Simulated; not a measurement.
# O2ErRb, r2SCAN: a self-consistent calculation at fixed positions

Program: an electronic-structure code (development build), plane waves with its own PAW datasets. The cell is a slab in vacuum. It was generated, and needn't be a real material.

## Input

Lengths are in Å, energies in eV and positions fractional. Keys for the starting density, mixing and convergence are left out.

```yaml
crystal:
  lattice:
    - [3.463126, 0.0, 0.0]
    - [-1.794697, -6.472333, 0.0]
    - [0.0, 0.0, 11.565614]
  atoms:
    - { symbol: O, position: [0.920879, 0.727185, 0.184405] }
    - { symbol: O, position: [0.767794, 0.370951, 0.016567] }
    - { symbol: Er, position: [0.270217, 0.512852, 0.088629] }
    - { symbol: Rb, position: [0.548255, 0.05528, 0.212404] }
kpoints:
  mp_grid: { grid: [5, 3, 1], shift: [0.5, 0.5, 0.0] }
magnetization:
  spin_polarized: true
scf:
  occupations: { method: gaussian, width: 0.1338 }
hamiltonian:
  pseudopotentials: { kind: paw }
  xc: r2scan
basis:
  ecutwfc: 500
```

## Result

- Free energy: -16517.0375 eV per cell, -4129.2594 eV per atom (its zero depends on the PAW datasets)
- Energy extrapolated to zero smearing: -16517.0375 eV per cell
- Valence electrons: 43
- k-points at the start of the run: 8
- Spin: collinear
- Total spin moment of the cell: about 3.0 μB

Electrons near each atom are the smooth valence density's integral over a sphere (radii in Å: O 0.95, Er 1.40, Rb 1.40). The spheres may overlap, only waves up to 11 Å⁻¹ are summed, and the values aren't ionic charges. The spin moments are the program's own, from other spheres that don't overlap.

| Atom | Electrons | Spin moment, μB |
|---|---|---|
| O 1 | 5.55 | 0.02 |
| O 2 | 5.71 | 0.02 |
| Er 3 | 20.07 | 2.86 |
| Rb 4 | 7.49 | 0.00 |

Long-wave Fourier components of the smooth valence density, as the integral over the cell of the density times exp(-iG·r), in electrons:

| h k l | d, Å | Re | Im |
|---|---|---|---|
| 0 0 1 | 11.566 | 28.3 | -25.3 |
| 0 1 0 | 6.472 | -17.5 | 0.78 |
| 0 0 2 | 5.783 | 3.81 | -25.7 |
| 0 1 1 | 5.648 | -15.0 | 3.55 |
| 0 1 -1 | 5.648 | -22.3 | -6.16 |
| 0 1 2 | 4.312 | -12.1 | 8.86 |
| 0 1 -2 | 4.312 | -19.3 | -19.7 |
| 0 0 3 | 3.855 | -5.23 | -12.2 |
| 1 -1 0 | 3.353 | -6.31 | 7.28 |
| 1 0 0 | 3.337 | -1.51 | -6.27 |
| 0 1 3 | 3.312 | -4.08 | 12.4 |
| 0 1 -3 | 3.312 | -3.67 | -26.6 |
| 0 2 0 | 3.236 | 13.5 | -1.96 |
| 1 -1 1 | 3.221 | -0.43 | 10.8 |

This state isn't known to be the ground state. An open f shell has many self-consistent states, and a run often ends in a higher one.
